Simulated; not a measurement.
# Lu2Rh2Si4, PBE: a self-consistent calculation at fixed positions

Program: an electronic-structure code (development build), plane waves with its own PAW datasets. The cell is a known structure type with other elements put in, then strained and with its atoms displaced. It was generated, and needn't be a real material.

## Input

Lengths are in Å, energies in eV and positions fractional. Keys for the starting density, mixing and convergence are left out.

```yaml
crystal:
  lattice:
    - [3.977864, 0.031972, -0.079064]
    - [1.9226, -8.25605, -0.003802]
    - [0.077589, 0.016901, -4.044116]
  atoms:
    - { symbol: Lu, position: [0.081176, 0.786336, 0.756811] }
    - { symbol: Lu, position: [0.873003, 0.213175, 0.253071] }
    - { symbol: Rh, position: [0.742479, 0.497375, 0.752493] }
    - { symbol: Rh, position: [0.240824, 0.502567, 0.244145] }
    - { symbol: Si, position: [0.482877, 0.063141, 0.737502] }
    - { symbol: Si, position: [0.561549, 0.932723, 0.254039] }
    - { symbol: Si, position: [0.324565, 0.355431, 0.745838] }
    - { symbol: Si, position: [0.662188, 0.642024, 0.24308] }
kpoints:
  mp_grid: { grid: [5, 2, 5], shift: [0.0, 0.5, 0.5] }
magnetization:
  spin_polarized: false
scf:
  occupations: { method: fermi_dirac }
  lower_state_search: "off"
hamiltonian:
  pseudopotentials: { kind: paw }
  xc: pbe
basis:
  ecutwfc: 420
```

## Result

- Free energy: -44820.2125 eV per cell, -5602.5266 eV per atom (its zero depends on the PAW datasets)
- Energy extrapolated to zero smearing: -44820.1543 eV per cell
- Valence electrons: 100
- k-points at the start of the run: 25
- Spin: not polarised

Electrons near each atom are the smooth valence density's integral over a sphere (radii in Å: Lu 1.40, Rh 1.40, Si 1.40). The spheres may overlap, only waves up to 11 Å⁻¹ are summed, and the values aren't ionic charges.

| Atom | Electrons |
|---|---|
| Lu 1 | 22.90 |
| Lu 2 | 22.89 |
| Rh 3 | 16.79 |
| Rh 4 | 16.79 |
| Si 5 | 3.68 |
| Si 6 | 3.70 |
| Si 7 | 4.11 |
| Si 8 | 4.16 |

Long-wave Fourier components of the smooth valence density, as its integral over the cell times exp(-iG·r), in electrons:

| h k l | d, Å | Re | Im |
|---|---|---|---|
| 0 1 0 | 8.271 | -19.1 | 0.06 |
| 0 2 0 | 4.136 | -7.64 | -0.04 |
| 0 0 1 | 4.042 | 0.97 | -0.01 |
| 1 0 0 | 3.879 | 25.3 | 4.93 |
| 1 1 0 | 3.851 | 25.0 | 4.82 |
| 0 1 -1 | 3.643 | 31.8 | 1.33 |
| 0 1 1 | 3.620 | -33.2 | 1.26 |
| 1 -1 0 | 3.249 | -14.6 | -1.70 |
| 1 2 0 | 3.201 | -15.9 | -1.93 |
| 0 2 -1 | 2.902 | 16.2 | 0.45 |
| 0 2 1 | 2.879 | -15.9 | 0.40 |
| 1 0 1 | 2.856 | 2.09 | 1.09 |
| 1 1 1 | 2.840 | -2.03 | -1.21 |
| 0 3 0 | 2.757 | -38.3 | -0.05 |

This state isn't known to be the ground state.
